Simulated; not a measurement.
# Ag2Se4Al2Au2Tl4, r2SCAN: a self-consistent calculation at fixed positions

Program: an electronic-structure code (development build), plane waves with its own PAW datasets. The cell is a stack of two films. It was generated, and needn't be a real material.

## Input

Lengths are in Å, energies in eV and positions fractional. Keys for the starting density, mixing and convergence are left out.

```yaml
crystal:
  lattice:
    - [6.230563, 0.102112, 0.03756]
    - [-1.561127, -6.207888, -0.031762]
    - [0.053447, 0.033594, 8.861242]
  atoms:
    - { symbol: Ag, position: [0.199015, 0.039434, 0.374716] }
    - { symbol: Ag, position: [0.178533, 0.501465, 0.160647] }
    - { symbol: Se, position: [0.58121, 0.641531, 0.139695] }
    - { symbol: Se, position: [0.606567, 0.195359, 0.40398] }
    - { symbol: Se, position: [0.031954, 0.140329, 0.151476] }
    - { symbol: Se, position: [0.06231, 0.643376, 0.432973] }
    - { symbol: Al, position: [0.692904, 0.555517, 0.409668] }
    - { symbol: Al, position: [0.696237, 0.037969, 0.135358] }
    - { symbol: Au, position: [0.790414, 0.687208, 0.892569] }
    - { symbol: Au, position: [0.008415, 0.492456, 0.657521] }
    - { symbol: Tl, position: [0.816418, 0.957319, 0.591957] }
    - { symbol: Tl, position: [0.313656, 0.853255, 0.802834] }
    - { symbol: Tl, position: [0.962181, 0.193987, 0.864587] }
    - { symbol: Tl, position: [0.424094, 0.379574, 0.699953] }
kpoints:
  mp_grid: { grid: [3, 3, 2], shift: [0.0, 0.0, 0.0] }
magnetization:
  spin_polarized: false
scf:
  occupations: { method: methfessel_paxton, width: 0.1252 }
  lower_state_search: "off"
hamiltonian:
  pseudopotentials: { kind: paw }
  xc: r2scan
basis:
  ecutwfc: 500
```

## Result

- Free energy: -110360.2235 eV per cell, -7882.8731 eV per atom (its zero depends on the PAW datasets)
- Energy extrapolated to zero smearing: -110360.2164 eV per cell
- Valence electrons: 198
- k-points at the start of the run: 10
- Spin: not polarised

Electrons near each atom are the smooth valence density's integral over a sphere (radii in Å: Ag 1.40, Se 1.40, Al 1.40, Au 1.40, Tl 1.40). The spheres may overlap, only waves up to 11 Å⁻¹ are summed, and the values aren't ionic charges.

| Atom | Electrons |
|---|---|
| Ag 1 | 18.22 |
| Ag 2 | 18.26 |
| Se 3 | 15.23 |
| Se 4 | 15.29 |
| Se 5 | 15.68 |
| Se 6 | 15.58 |
| Al 7 | 2.41 |
| Al 8 | 2.47 |
| Au 9 | 17.83 |
| Au 10 | 18.13 |
| Tl 11 | 11.34 |
| Tl 12 | 11.22 |
| Tl 13 | 11.43 |
| Tl 14 | 11.27 |

Long-wave Fourier components of the smooth valence density, as its integral over the cell times exp(-iG·r), in electrons:

| h k l | d, Å | Re | Im |
|---|---|---|---|
| 0 0 1 | 8.861 | -9.21 | -5.86 |
| 0 1 0 | 6.181 | -14.7 | 2.50 |
| 1 0 0 | 6.017 | 36.9 | -7.23 |
| 0 1 -1 | 5.087 | -1.54 | 19.4 |
| 0 1 1 | 5.053 | -21.5 | 4.03 |
| 1 -1 0 | 5.011 | 5.95 | 5.32 |
| 1 0 1 | 5.001 | -21.5 | 11.3 |
| 1 0 -1 | 4.955 | 14.9 | 4.59 |
| 0 0 2 | 4.430 | -14.8 | 0.11 |
| 1 -1 1 | 4.388 | 34.9 | 22.2 |
| 1 -1 -1 | 4.336 | 25.2 | 37.3 |
| 1 1 0 | 3.842 | -11.4 | -0.72 |
| 0 1 -2 | 3.613 | 12.4 | -24.8 |
| 0 1 2 | 3.589 | 5.62 | 40.6 |

This state isn't known to be the ground state.
